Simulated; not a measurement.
# O7Mn2As2, r2SCAN: a self-consistent calculation at fixed positions

Program: an electronic-structure code (development build), plane waves with its own PAW datasets. The cell is a known structure type with other elements put in, at an estimated volume. It was generated, and needn't be a real material.

## Input

Lengths are in Å, energies in eV and positions fractional. Keys for the starting density, mixing and convergence are left out.

```yaml
crystal:
  lattice:
    - [3.362903, 4.351993, 0.0]
    - [3.362903, -4.351993, 0.0]
    - [1.009388, 0.0, -4.49363]
  atoms:
    - { symbol: O, position: [0.0, 0.0, 0.0] }
    - { symbol: O, position: [0.388, 0.078, 0.292] }
    - { symbol: O, position: [0.922, 0.612, 0.708] }
    - { symbol: O, position: [0.612, 0.922, 0.708] }
    - { symbol: O, position: [0.078, 0.388, 0.292] }
    - { symbol: Mn, position: [0.307, 0.693, 0.5] }
    - { symbol: Mn, position: [0.693, 0.307, 0.5] }
    - { symbol: As, position: [0.21, 0.21, 0.108] }
    - { symbol: As, position: [0.79, 0.79, 0.892] }
    - { symbol: O, position: [0.392, 0.392, 0.767] }
    - { symbol: O, position: [0.608, 0.608, 0.233] }
kpoints:
  mp_grid: { grid: [4, 4, 4], shift: [0.0, 0.0, 0.5] }
magnetization:
  spin_polarized: false
scf:
  occupations: { method: fermi_dirac, width: 0.0257 }
  lower_state_search: "off"
hamiltonian:
  pseudopotentials: { kind: paw }
  xc: r2scan
basis:
  ecutwfc: 500
```

## Result

- Free energy: -21508.1407 eV per cell, -1955.2855 eV per atom (its zero depends on the PAW datasets)
- Energy extrapolated to zero smearing: -21508.1155 eV per cell
- Valence electrons: 102
- k-points at the start of the run: 20
- Spin: not polarised

Electrons near each atom are the smooth valence density's integral over a sphere (radii in Å: O 0.95, Mn 1.40, As 1.40). The spheres may overlap, only waves up to 11 Å⁻¹ are summed, and the values aren't ionic charges.

| Atom | Electrons |
|---|---|
| O 1 | 6.20 |
| O 2 | 5.88 |
| O 3 | 5.88 |
| O 4 | 5.88 |
| O 5 | 5.88 |
| Mn 6 | 14.28 |
| Mn 7 | 14.28 |
| As 8 | 17.44 |
| As 9 | 17.44 |
| O 10 | 5.76 |
| O 11 | 5.76 |

Long-wave Fourier components of the smooth valence density, as its integral over the cell times exp(-iG·r), in electrons:

| h k l | d, Å | Re | Im |
|---|---|---|---|
| 0 1 0 | 5.240 | -4.74 | 0.00 |
| 1 0 0 | 5.240 | -4.74 | 0.00 |
| 0 0 1 | 4.494 | -5.33 | 0.00 |
| 1 -1 0 | 4.352 | 13.0 | 0.00 |
| 0 1 1 | 3.751 | -1.76 | 0.00 |
| 1 0 1 | 3.751 | -1.76 | 0.00 |
| 1 1 0 | 3.281 | -8.15 | 0.00 |
| 0 1 -1 | 3.150 | 31.2 | 0.00 |
| 1 0 -1 | 3.150 | 31.2 | 0.00 |
| 1 -1 1 | 3.126 | 38.8 | 0.00 |
| 1 -1 -1 | 3.126 | 38.8 | 0.00 |
| 1 1 1 | 2.979 | -42.9 | 0.00 |
| 1 -2 0 | 2.654 | 17.4 | 0.00 |
| 2 -1 0 | 2.654 | 17.4 | 0.00 |

This state isn't known to be the ground state.
